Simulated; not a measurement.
# ReIrO6Sr2, PBE: a self-consistent calculation at fixed positions

Program: an electronic-structure code (development build), plane waves with its own PAW datasets. The cell is a known structure type with other elements put in, at an estimated volume. It was generated, and needn't be a real material.

## Input

Lengths are in Å, energies in eV and positions fractional. Keys for the starting density, mixing and convergence are left out.

```yaml
crystal:
  lattice:
    - [0.0, 5.666772, 0.0]
    - [5.666772, 0.0, 0.0]
    - [2.833386, 2.833386, -4.045745]
  atoms:
    - { symbol: Re, position: [0.5, 0.5, 0.0] }
    - { symbol: Ir, position: [0.0, 0.0, 0.0] }
    - { symbol: O, position: [0.2277, 0.2861, 0.0] }
    - { symbol: O, position: [0.2861, 0.7723, 0.0] }
    - { symbol: O, position: [0.7723, 0.7139, 0.0] }
    - { symbol: O, position: [0.7139, 0.2277, 0.0] }
    - { symbol: O, position: [0.2571, 0.2571, 0.4858] }
    - { symbol: O, position: [0.7429, 0.7429, 0.5142] }
    - { symbol: Sr, position: [0.75, 0.25, 0.5] }
    - { symbol: Sr, position: [0.25, 0.75, 0.5] }
kpoints:
  mp_grid: { grid: [4, 4, 5], shift: [0.0, 0.0, 0.5] }
magnetization:
  spin_polarized: false
scf:
  occupations: { method: fermi_dirac, width: 0.1048 }
  lower_state_search: "off"
hamiltonian:
  pseudopotentials: { kind: paw }
  xc: pbe
basis:
  ecutwfc: 420
```

## Result

- Free energy: -33299.5944 eV per cell, -3329.9594 eV per atom (its zero depends on the PAW datasets)
- Energy extrapolated to zero smearing: -33299.4479 eV per cell
- Valence electrons: 88
- k-points at the start of the run: 42
- Spin: not polarised

Electrons near each atom are the smooth valence density's integral over a sphere (radii in Å: Re 1.40, Ir 1.40, O 0.95, Sr 1.40). The spheres may overlap, only waves up to 11 Å⁻¹ are summed, and the values aren't ionic charges.

| Atom | Electrons |
|---|---|
| Re 1 | 14.40 |
| Ir 2 | 16.15 |
| O 3 | 5.73 |
| O 4 | 5.73 |
| O 5 | 5.73 |
| O 6 | 5.73 |
| O 7 | 5.72 |
| O 8 | 5.72 |
| Sr 9 | 8.02 |
| Sr 10 | 8.02 |

Long-wave Fourier components of the smooth valence density, as its integral over the cell times exp(-iG·r), in electrons:

| h k l | d, Å | Re | Im |
|---|---|---|---|
| 0 1 0 | 4.642 | 0.64 | 0.00 |
| 0 1 1 | 4.642 | 0.64 | 0.00 |
| 1 0 0 | 4.642 | 0.64 | 0.00 |
| 1 0 1 | 4.642 | 0.64 | 0.00 |
| 0 0 1 | 4.046 | 20.7 | 0.00 |
| 1 1 1 | 4.007 | 19.8 | 0.00 |
| 1 -1 0 | 4.007 | 19.8 | 0.00 |
| 1 1 0 | 2.847 | 16.4 | 0.00 |
| 1 1 2 | 2.847 | 16.4 | 0.00 |
| 1 -1 1 | 2.847 | 16.4 | 0.00 |
| 1 -1 -1 | 2.847 | 16.4 | 0.00 |
| 0 2 1 | 2.833 | 18.1 | 0.00 |
| 2 0 1 | 2.833 | 18.1 | 0.00 |
| 0 1 2 | 2.435 | 1.89 | 0.00 |

This state isn't known to be the ground state.
